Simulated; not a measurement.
# Tb2Cs2Hg2Se6, PBE: a self-consistent calculation at fixed positions

Program: an electronic-structure code (development build), plane waves with its own PAW datasets. The cell is a known structure type with other elements put in, then strained and with its atoms displaced. It was generated, and needn't be a real material.

## Input

Lengths are in Å, energies in eV and positions fractional. Keys for the starting density, mixing and convergence are left out.

```yaml
crystal:
  lattice:
    - [4.216278, 0.000577, 0.000864]
    - [2.107067, -7.831247, -0.003519]
    - [-0.002252, -0.005545, -10.992198]
  atoms:
    - { symbol: Tb, position: [0.997384, 0.99218, 0.004735] }
    - { symbol: Tb, position: [0.011069, 0.993683, 0.496064] }
    - { symbol: Cs, position: [0.736197, 0.520776, 0.748102] }
    - { symbol: Cs, position: [0.248234, 0.484851, 0.251535] }
    - { symbol: Hg, position: [0.468366, 0.078369, 0.756359] }
    - { symbol: Hg, position: [0.545177, 0.913345, 0.247361] }
    - { symbol: Se, position: [0.374104, 0.243571, 0.952649] }
    - { symbol: Se, position: [0.627462, 0.763261, 0.458632] }
    - { symbol: Se, position: [0.620167, 0.760661, 0.048151] }
    - { symbol: Se, position: [0.342241, 0.251855, 0.548553] }
    - { symbol: Se, position: [0.038145, 0.881047, 0.749953] }
    - { symbol: Se, position: [0.949275, 0.108199, 0.256097] }
kpoints:
  mp_grid: { grid: [5, 3, 2], shift: [0.5, 0.0, 0.0] }
magnetization:
  spin_polarized: false
scf:
  occupations: { method: fermi_dirac }
  lower_state_search: "off"
hamiltonian:
  pseudopotentials: { kind: paw }
  xc: pbe
basis:
  ecutwfc: 420
```

## Result

- Free energy: -91673.8412 eV per cell, -7639.4868 eV per atom (its zero depends on the PAW datasets)
- Energy extrapolated to zero smearing: -91673.0115 eV per cell
- Valence electrons: 192
- k-points at the start of the run: 16
- Spin: not polarised

Electrons near each atom are the smooth valence density's integral over a sphere (radii in Å: Tb 1.40, Cs 1.40, Hg 1.40, Se 1.40). The spheres may overlap, only waves up to 11 Å⁻¹ are summed, and the values aren't ionic charges.

| Atom | Electrons |
|---|---|
| Tb 1 | 16.85 |
| Tb 2 | 16.86 |
| Cs 3 | 6.70 |
| Cs 4 | 6.70 |
| Hg 5 | 18.74 |
| Hg 6 | 18.80 |
| Se 7 | 15.06 |
| Se 8 | 15.08 |
| Se 9 | 15.12 |
| Se 10 | 15.00 |
| Se 11 | 15.13 |
| Se 12 | 15.16 |

Long-wave Fourier components of the smooth valence density, as its integral over the cell times exp(-iG·r), in electrons:

| h k l | d, Å | Re | Im |
|---|---|---|---|
| 0 0 1 | 10.992 | 0.14 | -0.36 |
| 0 1 0 | 7.832 | 77.2 | 3.29 |
| 0 1 1 | 6.381 | 14.9 | -1.42 |
| 0 1 -1 | 6.375 | -12.7 | 1.70 |
| 0 0 2 | 5.496 | 4.36 | 0.48 |
| 0 1 2 | 4.501 | -3.47 | 1.94 |
| 0 1 -2 | 4.497 | -8.18 | -1.61 |
| 1 0 0 | 4.072 | -11.5 | -0.39 |
| 1 1 0 | 4.071 | -18.2 | 1.59 |
| 0 2 0 | 3.916 | 4.76 | 6.23 |
| 1 0 -1 | 3.819 | -19.1 | 2.81 |
| 1 1 -1 | 3.818 | 19.2 | 4.24 |
| 1 1 1 | 3.817 | -18.4 | 0.83 |
| 1 0 1 | 3.817 | 12.3 | 1.09 |

This state isn't known to be the ground state.
